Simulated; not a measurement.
# VCdN3O6, PBEsol +U: a self-consistent calculation at fixed positions

Program: an electronic-structure code (development build), plane waves with its own PAW datasets. The cell is a known structure type with other elements put in, at an estimated volume. It was generated, and needn't be a real material.

## Input

Lengths are in Å, energies in eV and positions fractional. Keys for the starting density, mixing and convergence are left out.

```yaml
crystal:
  lattice:
    - [4.908423, 0.0, 0.0]
    - [0.0, 4.908423, 0.0]
    - [0.0, 0.0, 4.908423]
  atoms:
    - { symbol: V, position: [0.0, 0.0, 0.0] }
    - { symbol: Cd, position: [0.5, 0.5, 0.5] }
    - { symbol: "N", position: [0.0, 0.5, 0.5] }
    - { symbol: "N", position: [0.5, 0.0, 0.5] }
    - { symbol: "N", position: [0.5, 0.5, 0.0] }
    - { symbol: O, position: [0.0, 0.24, 0.5] }
    - { symbol: O, position: [0.0, 0.76, 0.5] }
    - { symbol: O, position: [0.5, 0.0, 0.24] }
    - { symbol: O, position: [0.5, 0.0, 0.76] }
    - { symbol: O, position: [0.24, 0.5, 0.0] }
    - { symbol: O, position: [0.76, 0.5, 0.0] }
kpoints:
  mp_grid: { grid: [4, 4, 4], shift: [0.5, 0.5, 0.5] }
magnetization:
  spin_polarized: false
scf:
  occupations: { method: fermi_dirac }
  lower_state_search: "off"
hamiltonian:
  pseudopotentials: { kind: paw }
  xc: pbesol
  hubbard:
    projectors: atomic
    sites: [{ species: V, l: d, u: 7.07, j: 0.56 }]
basis:
  ecutwfc: 420
```

## Result

- Free energy: -15537.2512 eV per cell, -1412.4774 eV per atom (its zero depends on the PAW datasets)
- Energy extrapolated to zero smearing: -15537.0483 eV per cell
- Valence electrons: 84
- k-points at the start of the run: 4
- Spin: not polarised

Electrons near each atom are the smooth valence density's integral over a sphere (radii in Å: V 1.40, Cd 1.40, N 1.02, O 0.95). The spheres may overlap, only waves up to 11 Å⁻¹ are summed, and the values aren't ionic charges.

| Atom | Electrons |
|---|---|
| V 1 | 11.46 |
| Cd 2 | 18.82 |
| N 3 | 5.85 |
| N 4 | 5.85 |
| N 5 | 5.85 |
| O 6 | 5.82 |
| O 7 | 5.82 |
| O 8 | 5.82 |
| O 9 | 5.82 |
| O 10 | 5.82 |
| O 11 | 5.82 |

Eigenvalues of the Hubbard occupation matrices (for one spin):

- V 1 3d: 0.05 0.05 0.62 0.62 0.62

Long-wave Fourier components of the smooth valence density, as its integral over the cell times exp(-iG·r), in electrons:

| h k l | d, Å | Re | Im |
|---|---|---|---|
| 0 0 1 | 4.908 | -9.73 | 0.00 |
| 0 1 0 | 4.908 | -9.73 | 0.00 |
| 1 0 0 | 4.908 | -9.73 | 0.00 |
| 0 1 1 | 3.471 | 10.9 | 0.00 |
| 0 1 -1 | 3.471 | 10.9 | 0.00 |
| 1 0 1 | 3.471 | 10.9 | 0.00 |
| 1 0 -1 | 3.471 | 10.9 | 0.00 |
| 1 1 0 | 3.471 | 10.9 | 0.00 |
| 1 -1 0 | 3.471 | 10.9 | 0.00 |
| 1 1 1 | 2.834 | 2.31 | 0.00 |
| 1 1 -1 | 2.834 | 2.31 | 0.00 |
| 1 -1 1 | 2.834 | 2.31 | 0.00 |
| 1 -1 -1 | 2.834 | 2.31 | 0.00 |
| 0 0 2 | 2.454 | 33.5 | 0.00 |

A later search on this cell and these settings reached a state 199 meV per atom lower, so the state above isn't the ground state.
